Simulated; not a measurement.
# Li2Pd2Eu2, PBE: a self-consistent calculation at fixed positions

Program: an electronic-structure code (development build), plane waves with its own PAW datasets. The cell is a known structure type with other elements put in, then strained and with its atoms displaced. It was generated, and needn't be a real material.

## Input

Lengths are in Å, energies in eV and positions fractional. Keys for the starting density, mixing and convergence are left out.

```yaml
crystal:
  lattice:
    - [2.162946, 3.71582, -0.05376]
    - [-2.10426, 3.681937, -0.038628]
    - [-0.027504, -0.096947, 7.819161]
  atoms:
    - { symbol: Li, position: [0.370298, 0.309515, 0.257428] }
    - { symbol: Li, position: [0.690611, 0.627939, 0.751954] }
    - { symbol: Pd, position: [0.298554, 0.37016, 0.72941] }
    - { symbol: Pd, position: [0.660858, 0.680228, 0.250241] }
    - { symbol: Eu, position: [0.023789, 0.002716, 0.987856] }
    - { symbol: Eu, position: [0.998612, 0.971277, 0.500363] }
kpoints:
  mp_grid: { grid: [5, 5, 3], shift: [0.0, 0.5, 0.0] }
magnetization:
  spin_polarized: false
scf:
  occupations: { method: fermi_dirac }
  lower_state_search: "off"
hamiltonian:
  pseudopotentials: { kind: paw }
  xc: pbe
basis:
  ecutwfc: 420
```

## Result

- Free energy: -31877.1804 eV per cell, -5312.8634 eV per atom (its zero depends on the PAW datasets)
- Energy extrapolated to zero smearing: -31876.2734 eV per cell
- Valence electrons: 76
- k-points at the start of the run: 38
- Spin: not polarised

Electrons near each atom are the smooth valence density's integral over a sphere (radii in Å: Li 1.40, Pd 1.40, Eu 1.40). The spheres may overlap, only waves up to 11 Å⁻¹ are summed, and the values aren't ionic charges.

| Atom | Electrons |
|---|---|
| Li 1 | 3.12 |
| Li 2 | 3.19 |
| Pd 3 | 17.34 |
| Pd 4 | 17.30 |
| Eu 5 | 14.71 |
| Eu 6 | 14.76 |

Long-wave Fourier components of the smooth valence density, as its integral over the cell times exp(-iG·r), in electrons:

| h k l | d, Å | Re | Im |
|---|---|---|---|
| 0 0 1 | 7.817 | -2.35 | 1.06 |
| 0 0 2 | 3.909 | -8.28 | -1.52 |
| 1 0 0 | 3.721 | 9.17 | -2.61 |
| 1 1 0 | 3.698 | 6.63 | 0.67 |
| 0 1 0 | 3.671 | 5.23 | 3.80 |
| 1 0 -1 | 3.384 | -19.3 | -4.52 |
| 1 1 -1 | 3.375 | 18.8 | -6.83 |
| 1 0 1 | 3.336 | 19.9 | 4.41 |
| 0 1 -1 | 3.331 | -16.0 | 2.28 |
| 0 1 1 | 3.314 | 18.5 | -3.87 |
| 1 1 1 | 3.311 | -16.9 | -3.62 |
| 1 0 -2 | 2.720 | 30.3 | -2.71 |
| 1 1 -2 | 2.720 | 26.9 | -2.33 |
| 0 1 -2 | 2.684 | 32.2 | -3.40 |

This state isn't known to be the ground state.
